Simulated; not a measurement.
# O2Sm2P, a composed functional: a self-consistent calculation at fixed positions

Program: an electronic-structure code (development build), plane waves with its own PAW datasets. The cell is a known structure type with other elements put in, at an estimated volume. It was generated, and needn't be a real material.

## Input

Lengths are in Å, energies in eV and positions fractional. Keys for the starting density, mixing and convergence are left out.

```yaml
crystal:
  lattice:
    - [0.0, 3.795579, 0.0]
    - [3.795579, 0.0, 0.0]
    - [1.897789, 1.897789, -6.006684]
  atoms:
    - { symbol: O, position: [0.25, 0.75, 0.5] }
    - { symbol: O, position: [0.75, 0.25, 0.5] }
    - { symbol: Sm, position: [0.33996, 0.33996, 0.32008] }
    - { symbol: Sm, position: [0.66004, 0.66004, 0.67992] }
    - { symbol: P, position: [0.0, 0.0, 0.0] }
kpoints:
  mp_grid: { grid: [5, 5, 3], shift: [0.5, 0.5, 0.5] }
magnetization:
  spin_polarized: false
scf:
  occupations: { method: cold, width: 0.0193 }
  lower_state_search: "off"
hamiltonian:
  pseudopotentials: { kind: paw }
  xc: { exchange: { rpw86: 0.15, b88: 0.85 }, correlation: pbe }
basis:
  ecutwfc: 420
```

## Result

- Free energy: -18451.6336 eV per cell, -3690.3267 eV per atom (its zero depends on the PAW datasets)
- Energy extrapolated to zero smearing: -18451.6334 eV per cell
- Valence electrons: 49
- k-points at the start of the run: 24
- Spin: not polarised

Electrons near each atom are the smooth valence density's integral over a sphere (radii in Å: O 0.95, Sm 1.40, P 1.39). The spheres may overlap, only waves up to 11 Å⁻¹ are summed, and the values aren't ionic charges.

| Atom | Electrons |
|---|---|
| O 1 | 5.80 |
| O 2 | 5.80 |
| Sm 3 | 13.99 |
| Sm 4 | 13.99 |
| P 5 | 4.20 |

Long-wave Fourier components of the smooth valence density, as its integral over the cell times exp(-iG·r), in electrons:

| h k l | d, Å | Re | Im |
|---|---|---|---|
| 0 0 1 | 6.007 | -18.6 | 0.00 |
| 0 1 0 | 3.619 | -8.33 | 0.00 |
| 0 1 1 | 3.619 | -8.33 | 0.00 |
| 1 0 0 | 3.619 | -8.33 | 0.00 |
| 1 0 1 | 3.619 | -8.33 | 0.00 |
| 0 0 2 | 3.003 | -0.27 | 0.00 |
| 0 1 2 | 2.755 | 17.2 | 0.00 |
| 0 1 -1 | 2.755 | 17.2 | 0.00 |
| 1 0 2 | 2.755 | 17.2 | 0.00 |
| 1 0 -1 | 2.755 | 17.2 | 0.00 |
| 1 -1 0 | 2.684 | 8.32 | 0.00 |
| 1 1 1 | 2.684 | 8.32 | 0.00 |
| 1 1 0 | 2.450 | 2.76 | 0.00 |
| 1 1 2 | 2.450 | 2.76 | 0.00 |

This state isn't known to be the ground state.
